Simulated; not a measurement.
# SiNa2P4K4B, r2SCAN: a self-consistent calculation at fixed positions

Program: an electronic-structure code (development build), plane waves with its own PAW datasets. The cell is a crystal's, with a point defect. It was generated, and needn't be a real material.

## Input

Lengths are in Å, energies in eV and positions fractional. Keys for the starting density, mixing and convergence are left out.

```yaml
crystal:
  lattice:
    - [0.015726, 5.158253, 0.004631]
    - [6.354726, -2.559385, 0.003593]
    - [-0.066495, 2.569326, -10.510395]
  atoms:
    - { symbol: Si, position: [0.487332, 0.992, 0.002298] }
    - { symbol: Na, position: [0.301364, 0.445791, 0.857168] }
    - { symbol: Na, position: [0.740938, 0.524249, 0.127372] }
    - { symbol: P, position: [0.460455, 0.306144, 0.377685] }
    - { symbol: P, position: [0.528513, 0.645541, 0.637725] }
    - { symbol: K, position: [0.996001, 0.866904, 0.825608] }
    - { symbol: K, position: [0.02606, 0.140957, 0.15297] }
    - { symbol: B, position: [0.515174, 0.479027, 0.497763] }
    - { symbol: P, position: [0.345839, 0.765638, 0.106133] }
    - { symbol: P, position: [0.657561, 0.234138, 0.891381] }
    - { symbol: K, position: [0.182959, 0.762315, 0.403123] }
    - { symbol: K, position: [0.841704, 0.270261, 0.603958] }
kpoints:
  mp_grid: { grid: [4, 3, 2], shift: [0.5, 0.5, 0.5] }
magnetization:
  spin_polarized: true
scf:
  occupations: { method: fermi_dirac, width: 0.1231 }
hamiltonian:
  pseudopotentials: { kind: paw }
  xc: r2scan
total_charge: -1
basis:
  ecutwfc: 500
```

## Result

- Free energy: -12976.7893 eV per cell, -1081.3991 eV per atom (its zero depends on the PAW datasets)
- Energy extrapolated to zero smearing: -12976.6768 eV per cell
- Valence electrons: 82
- k-points at the start of the run: 12
- Spin: collinear, with every site's spin moment under 0.01 μB

Electrons near each atom are the smooth valence density's integral over a sphere (radii in Å: Si 1.40, Na 1.40, P 1.39, K 1.40, B 1.15). The spheres may overlap, only waves up to 11 Å⁻¹ are summed, and the values aren't ionic charges.

| Atom | Electrons |
|---|---|
| Si 1 | 4.40 |
| Na 2 | 8.35 |
| Na 3 | 8.27 |
| P 4 | 4.83 |
| P 5 | 4.70 |
| K 6 | 7.86 |
| K 7 | 7.87 |
| B 8 | 3.20 |
| P 9 | 4.89 |
| P 10 | 4.76 |
| K 11 | 7.84 |
| K 12 | 7.86 |

Long-wave Fourier components of the smooth valence density, as its integral over the cell times exp(-iG·r), in electrons:

| h k l | d, Å | Re | Im |
|---|---|---|---|
| 0 0 1 | 10.513 | 8.20 | 1.73 |
| 0 1 0 | 6.362 | -8.94 | -2.46 |
| 0 1 -1 | 5.463 | 1.19 | 0.78 |
| 0 1 1 | 5.424 | 5.23 | -2.11 |
| 0 0 2 | 5.256 | 1.98 | -1.25 |
| 1 0 0 | 4.676 | 1.65 | -1.20 |
| 1 0 1 | 4.666 | -0.16 | 0.01 |
| 1 -1 1 | 4.653 | -1.13 | 2.92 |
| 1 -1 0 | 4.651 | 2.21 | -3.20 |
| 0 1 -2 | 4.068 | 3.88 | -2.66 |
| 0 1 2 | 4.036 | -6.99 | 1.55 |
| 1 0 -1 | 3.964 | 1.74 | 1.12 |
| 1 0 2 | 3.946 | 12.3 | -2.57 |
| 1 -1 2 | 3.946 | -2.87 | 0.78 |

This state isn't known to be the ground state.
